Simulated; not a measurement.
# Ge2BLi4, HSE06: a self-consistent calculation at fixed positions

Program: an electronic-structure code (development build), plane waves with its own PAW datasets. The cell matches entry 2020535 of the Crystallography Open Database, at 0.996 times its volume per atom.

## Input

Lengths are in Å, energies in eV and positions fractional. Keys for the starting density, mixing and convergence are left out.

```yaml
crystal:
  lattice:
    - [4.454971, 0.0, 0.0]
    - [-2.227486, 3.858125, 0.0]
    - [-2.227486, 1.286042, 6.099275]
  atoms:
    - { symbol: Ge, position: [0.40695, 0.59305, 0.22085] }
    - { symbol: Ge, position: [0.26645, 0.73355, 0.79935] }
    - { symbol: B, position: [0.1244, 0.8756, 0.3732] }
    - { symbol: Li, position: [0.836, 0.164, 0.508] }
    - { symbol: Li, position: [0.7006, 0.2994, 0.1018] }
    - { symbol: Li, position: [0.9967, 0.0033, 0.9901] }
    - { symbol: Li, position: [0.541, 0.459, 0.623] }
kpoints:
  mp_grid: { grid: [3, 3, 2], shift: [0, 0, 0] }
magnetization:
  spin_polarized: false
scf:
  occupations: { method: fermi_dirac, width: 0.0483 }
hamiltonian:
  pseudopotentials: { kind: paw }
  xc: hse06
basis:
  ecutwfc: 420
```

## Result

The hybrid ran on the mesh above. Its free energy and density were then corrected to a 5×5×3 mesh, by adding the change that a PBE run showed between the two meshes.

- Free energy: -9565.3796 eV per cell, -1366.4828 eV per atom (its zero depends on the PAW datasets)
- Valence electrons: 43
- k-points at the start of the run: 8
- Spin: not polarised

Electrons near each atom are the smooth valence density's integral over a sphere (radii in Å: Ge 1.40, B 1.15, Li 1.40). The spheres may overlap, only waves up to 11 Å⁻¹ are summed, and the values aren't ionic charges.

| Atom | Electrons |
|---|---|
| Ge 1 | 12.83 |
| Ge 2 | 12.81 |
| B 3 | 2.24 |
| Li 4 | 2.67 |
| Li 5 | 2.77 |
| Li 6 | 2.80 |
| Li 7 | 2.75 |

Long-wave Fourier components of the smooth valence density, as its integral over the cell times exp(-iG·r), in electrons:

| h k l | d, Å | Re | Im |
|---|---|---|---|
| 0 0 1 | 6.099 | 4.64 | -1.52 |
| 1 -1 -1 | 3.775 | -8.38 | 13.8 |
| 0 1 0 | 3.775 | -8.37 | 13.7 |
| 1 0 0 | 3.775 | -8.37 | -13.7 |
| 0 1 1 | 3.555 | -4.98 | 9.89 |
| 1 -1 0 | 3.555 | -4.96 | 9.89 |
| 1 0 -1 | 3.555 | -4.98 | -9.89 |
| 0 0 2 | 3.050 | -12.9 | -0.01 |
| 0 1 -1 | 2.949 | 3.24 | -1.79 |
| 1 0 1 | 2.949 | 3.24 | 1.79 |
| 1 -1 -2 | 2.949 | 3.18 | -1.81 |
| 0 1 2 | 2.655 | 3.86 | -8.70 |
| 1 0 -2 | 2.655 | 3.86 | 8.70 |
| 1 -1 1 | 2.655 | 3.86 | -8.71 |

This state isn't known to be the ground state.
